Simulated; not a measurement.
# LaB6, LDA: a self-consistent calculation at fixed positions

Program: an electronic-structure code (development build), plane waves with its own PAW datasets. The cell is strained, with displaced atoms. It was generated, and needn't be a real material.

## Input

Lengths are in Å, energies in eV and positions fractional. Keys for the starting density, mixing and convergence are left out.

```yaml
crystal:
  lattice:
    - [4.043392, 0.01284, -0.054755]
    - [0.01284, 4.207784, -0.019737]
    - [-0.054755, -0.019737, 4.207388]
  atoms:
    - { symbol: La, position: [0.992813, 0.009218, 0.990916] }
    - { symbol: B, position: [0.182662, 0.497252, 0.484935] }
    - { symbol: B, position: [0.498251, 0.199039, 0.505666] }
    - { symbol: B, position: [0.78943, 0.50368, 0.510651] }
    - { symbol: B, position: [0.480567, 0.785456, 0.507708] }
    - { symbol: B, position: [0.501818, 0.508962, 0.194618] }
    - { symbol: B, position: [0.502975, 0.481141, 0.79326] }
kpoints:
  mp_grid: { grid: [5, 4, 4], shift: [0.5, 0.0, 0.5] }
magnetization:
  spin_polarized: false
scf:
  occupations: { method: fermi_dirac }
  lower_state_search: "off"
hamiltonian:
  pseudopotentials: { kind: paw }
  xc: lda
basis:
  ecutwfc: 420
```

## Result

- Free energy: -6978.3653 eV per cell, -996.9093 eV per atom (its zero depends on the PAW datasets)
- Energy extrapolated to zero smearing: -6978.3474 eV per cell
- Valence electrons: 29
- k-points at the start of the run: 40
- Spin: not polarised

Electrons near each atom are the smooth valence density's integral over a sphere (radii in Å: La 1.40, B 1.15). The spheres may overlap, only waves up to 11 Å⁻¹ are summed, and the values aren't ionic charges.

| Atom | Electrons |
|---|---|
| La 1 | 8.21 |
| B 2 | 3.60 |
| B 3 | 3.49 |
| B 4 | 3.77 |
| B 5 | 3.57 |
| B 6 | 3.46 |
| B 7 | 3.63 |

Long-wave Fourier components of the smooth valence density, as its integral over the cell times exp(-iG·r), in electrons:

| h k l | d, Å | Re | Im |
|---|---|---|---|
| 0 1 0 | 4.208 | -0.87 | -0.43 |
| 0 0 1 | 4.206 | -0.71 | 0.54 |
| 1 0 0 | 4.042 | -0.61 | 0.19 |
| 0 1 -1 | 2.989 | 4.95 | -0.58 |
| 0 1 1 | 2.961 | 5.31 | -0.05 |
| 1 0 -1 | 2.954 | 5.08 | 0.26 |
| 1 1 0 | 2.924 | 4.95 | -0.19 |
| 1 -1 0 | 2.906 | 4.68 | 0.14 |
| 1 0 1 | 2.877 | 4.39 | 0.28 |
| 1 1 -1 | 2.430 | 4.34 | -0.08 |
| 1 -1 -1 | 2.405 | 4.03 | 0.15 |
| 1 -1 1 | 2.377 | 4.51 | 0.47 |
| 1 1 1 | 2.373 | 4.06 | 0.29 |
| 0 2 0 | 2.104 | 3.19 | -0.24 |

This state isn't known to be the ground state.
